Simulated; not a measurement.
# Si15C16, PBE: a self-consistent calculation at fixed positions

Program: an electronic-structure code (development build), plane waves with its own PAW datasets. The cell is a crystal's, with a point defect. It was generated, and needn't be a real material. It carries a charge of -3 e.

## Input

Lengths are in Å, energies in eV and positions fractional. Keys for the starting density, mixing and convergence are left out.

```yaml
crystal:
  lattice:
    - [6.17450771, 0.0, 0.0]
    - [-3.08725385, 5.34728053, 0.0]
    - [0.0, 0.0, 9.97182995]
  atoms:
    - { symbol: Si, position: [0.166666667, 0.833333333, 0.5] }
    - { symbol: Si, position: [0.166666667, 0.333333333, 0.0] }
    - { symbol: Si, position: [0.166666667, 0.333333333, 0.5] }
    - { symbol: Si, position: [0.666666667, 0.833333333, 0.0] }
    - { symbol: Si, position: [0.666666667, 0.833333333, 0.5] }
    - { symbol: Si, position: [0.666666667, 0.333333333, 0.0] }
    - { symbol: Si, position: [0.666666667, 0.333333333, 0.5] }
    - { symbol: Si, position: [0.333333333, 0.666666667, 0.25] }
    - { symbol: Si, position: [0.333333333, 0.666666667, 0.75] }
    - { symbol: Si, position: [0.333333333, 0.166666667, 0.25] }
    - { symbol: Si, position: [0.333333333, 0.166666667, 0.75] }
    - { symbol: Si, position: [0.833333333, 0.666666667, 0.25] }
    - { symbol: Si, position: [0.833333333, 0.666666667, 0.75] }
    - { symbol: Si, position: [0.833333333, 0.166666667, 0.25] }
    - { symbol: Si, position: [0.833333333, 0.166666667, 0.75] }
    - { symbol: C, position: [0.166666667, 0.833333333, 0.187253925], spin: 0.25 }
    - { symbol: C, position: [0.166666667, 0.833333333, 0.6895] }
    - { symbol: C, position: [0.166666667, 0.333333333, 0.1895] }
    - { symbol: C, position: [0.166666667, 0.333333333, 0.6895] }
    - { symbol: C, position: [0.666666667, 0.833333333, 0.1895] }
    - { symbol: C, position: [0.666666667, 0.833333333, 0.6895] }
    - { symbol: C, position: [0.666666667, 0.333333333, 0.1895] }
    - { symbol: C, position: [0.666666667, 0.333333333, 0.6895] }
    - { symbol: C, position: [0.333333333, 0.666666667, 0.4395] }
    - { symbol: C, position: [0.331349596, 0.668650404, 0.940220097], spin: 0.25 }
    - { symbol: C, position: [0.333333333, 0.166666667, 0.4395] }
    - { symbol: C, position: [0.331349596, 0.162699192, 0.940220097], spin: 0.25 }
    - { symbol: C, position: [0.833333333, 0.666666667, 0.4395] }
    - { symbol: C, position: [0.837300808, 0.668650404, 0.940220097], spin: 0.25 }
    - { symbol: C, position: [0.833333333, 0.166666667, 0.4395] }
    - { symbol: C, position: [0.833333333, 0.166666667, 0.9395] }
kpoints:
  mp_grid: { grid: [4, 4, 2], shift: [0.0, 0.0, 0.0] }
magnetization:
  spin_polarized: true
scf:
  occupations: { method: fermi_dirac }
hamiltonian:
  pseudopotentials: { kind: paw }
  xc: pbe
basis:
  ecutwfc: 420
total_charge: -3
```

## Result

- Free energy: -13520.1035 eV per cell, -436.1324 eV per atom (its zero depends on the PAW datasets)
- Energy extrapolated to zero smearing: -13520.0458 eV per cell
- Valence electrons: 127
- k-points at the start of the run: 8
- Spin: collinear, with every site's spin moment under 0.01 μB

Electrons near each atom are the smooth valence density's integral over a sphere (radii in Å: Si 1.40, C 1.06). The spheres may overlap, only waves up to 11 Å⁻¹ are summed, and the values aren't ionic charges.

| Atom | Electrons |
|---|---|
| Si 1 | 4.64 |
| Si 2 | 4.59 |
| Si 3 | 4.64 |
| Si 4 | 4.59 |
| Si 5 | 4.64 |
| Si 6 | 4.59 |
| Si 7 | 4.64 |
| Si 8 | 4.63 |
| Si 9 | 4.61 |
| Si 10 | 4.63 |
| Si 11 | 4.61 |
| Si 12 | 4.63 |
| Si 13 | 4.61 |
| Si 14 | 4.63 |
| Si 15 | 4.62 |
| C 16 | 4.04 |
| C 17 | 4.31 |
| C 18 | 4.31 |
| C 19 | 4.31 |
| C 20 | 4.31 |
| C 21 | 4.31 |
| C 22 | 4.31 |
| C 23 | 4.31 |
| C 24 | 4.32 |
| C 25 | 4.01 |
| C 26 | 4.32 |
| C 27 | 4.01 |
| C 28 | 4.32 |
| C 29 | 4.01 |
| C 30 | 4.32 |
| C 31 | 4.31 |

Long-wave Fourier components of the smooth valence density, as the integral over the cell of the density times exp(-iG·r), in electrons:

| h k l | d, Å | Re | Im |
|---|---|---|---|
| 0 0 1 | 9.972 | -3.16 | -0.03 |
| 0 1 0 | 5.347 | -1.12 | -1.91 |
| 1 0 0 | 5.347 | -1.12 | 1.91 |
| 1 -1 0 | 5.347 | 1.12 | 1.91 |
| 0 0 2 | 4.986 | -2.12 | -0.01 |
| 1 0 1 | 4.713 | -1.01 | 1.70 |
| 1 0 -1 | 4.713 | -0.94 | 1.76 |
| 1 -1 1 | 4.713 | 0.94 | 1.76 |
| 1 -1 -1 | 4.713 | 1.01 | 1.70 |
| 0 1 1 | 4.713 | -0.94 | -1.76 |
| 0 1 -1 | 4.713 | -1.01 | -1.70 |
| 0 1 2 | 3.647 | -0.68 | -1.28 |
| 0 1 -2 | 3.647 | -0.72 | -1.22 |
| 1 0 2 | 3.647 | -0.72 | 1.22 |

This state isn't known to be the ground state.
